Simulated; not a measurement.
# Mn2S4K4, r2SCAN: a self-consistent calculation at fixed positions

Program: an electronic-structure code (development build), plane waves with its own PAW datasets. The cell is strained, with displaced atoms. It was generated, and needn't be a real material.

## Input

Lengths are in Å, energies in eV and positions fractional. Keys for the starting density, mixing and convergence are left out.

```yaml
crystal:
  lattice:
    - [-0.070771, 0.066372, 6.326745]
    - [7.165114, -0.044835, -0.079395]
    - [3.577079, 6.246906, -3.135205]
  atoms:
    - { symbol: Mn, position: [0.205711, 0.00084, 0.00459] }
    - { symbol: Mn, position: [0.763539, 0.9709, 0.001252] }
    - { symbol: S, position: [0.876824, 0.287861, 0.780373] }
    - { symbol: S, position: [0.107151, 0.71273, 0.215063] }
    - { symbol: S, position: [0.609985, 0.060013, 0.192972] }
    - { symbol: S, position: [0.371128, 0.914587, 0.809452] }
    - { symbol: K, position: [0.155912, 0.199846, 0.27527] }
    - { symbol: K, position: [0.848327, 0.785986, 0.677138] }
    - { symbol: K, position: [0.383117, 0.505823, 0.734184] }
    - { symbol: K, position: [0.637943, 0.509851, 0.260218] }
kpoints:
  mp_grid: { grid: [3, 3, 3], shift: [0.0, 0.5, 0.0] }
magnetization:
  spin_polarized: false
scf:
  occupations: { method: fermi_dirac }
  lower_state_search: "off"
hamiltonian:
  pseudopotentials: { kind: paw }
  xc: r2scan
basis:
  ecutwfc: 500
```

## Result

- Free energy: -17607.3060 eV per cell, -1760.7306 eV per atom (its zero depends on the PAW datasets)
- Energy extrapolated to zero smearing: -17607.1058 eV per cell
- Valence electrons: 90
- k-points at the start of the run: 14
- Spin: not polarised

Electrons near each atom are the smooth valence density's integral over a sphere (radii in Å: Mn 1.40, S 1.32, K 1.40). The spheres may overlap, only waves up to 11 Å⁻¹ are summed, and the values aren't ionic charges.

| Atom | Electrons |
|---|---|
| Mn 1 | 14.44 |
| Mn 2 | 14.39 |
| S 3 | 5.31 |
| S 4 | 5.39 |
| S 5 | 5.31 |
| S 6 | 5.30 |
| K 7 | 7.82 |
| K 8 | 7.83 |
| K 9 | 7.82 |
| K 10 | 7.83 |

Long-wave Fourier components of the smooth valence density, as its integral over the cell times exp(-iG·r), in electrons:

| h k l | d, Å | Re | Im |
|---|---|---|---|
| 0 0 1 | 6.301 | 27.3 | -1.15 |
| 0 1 0 | 6.261 | 22.8 | 4.02 |
| 0 1 1 | 6.195 | 22.0 | -1.00 |
| 1 0 0 | 5.701 | 3.12 | 1.00 |
| 1 0 -1 | 5.606 | 3.24 | -0.40 |
| 1 -1 -1 | 4.794 | 6.05 | 1.81 |
| 1 1 0 | 4.690 | 3.82 | -1.21 |
| 1 -1 0 | 3.861 | 13.0 | -0.94 |
| 1 1 1 | 3.776 | -1.27 | 1.24 |
| 1 -1 -2 | 3.771 | 1.71 | 3.44 |
| 1 1 -1 | 3.749 | 8.26 | -3.20 |
| 0 1 -1 | 3.643 | 31.3 | 2.01 |
| 0 1 2 | 3.604 | 35.1 | 1.96 |
| 0 2 1 | 3.582 | 10.1 | 2.38 |

This state isn't known to be the ground state.
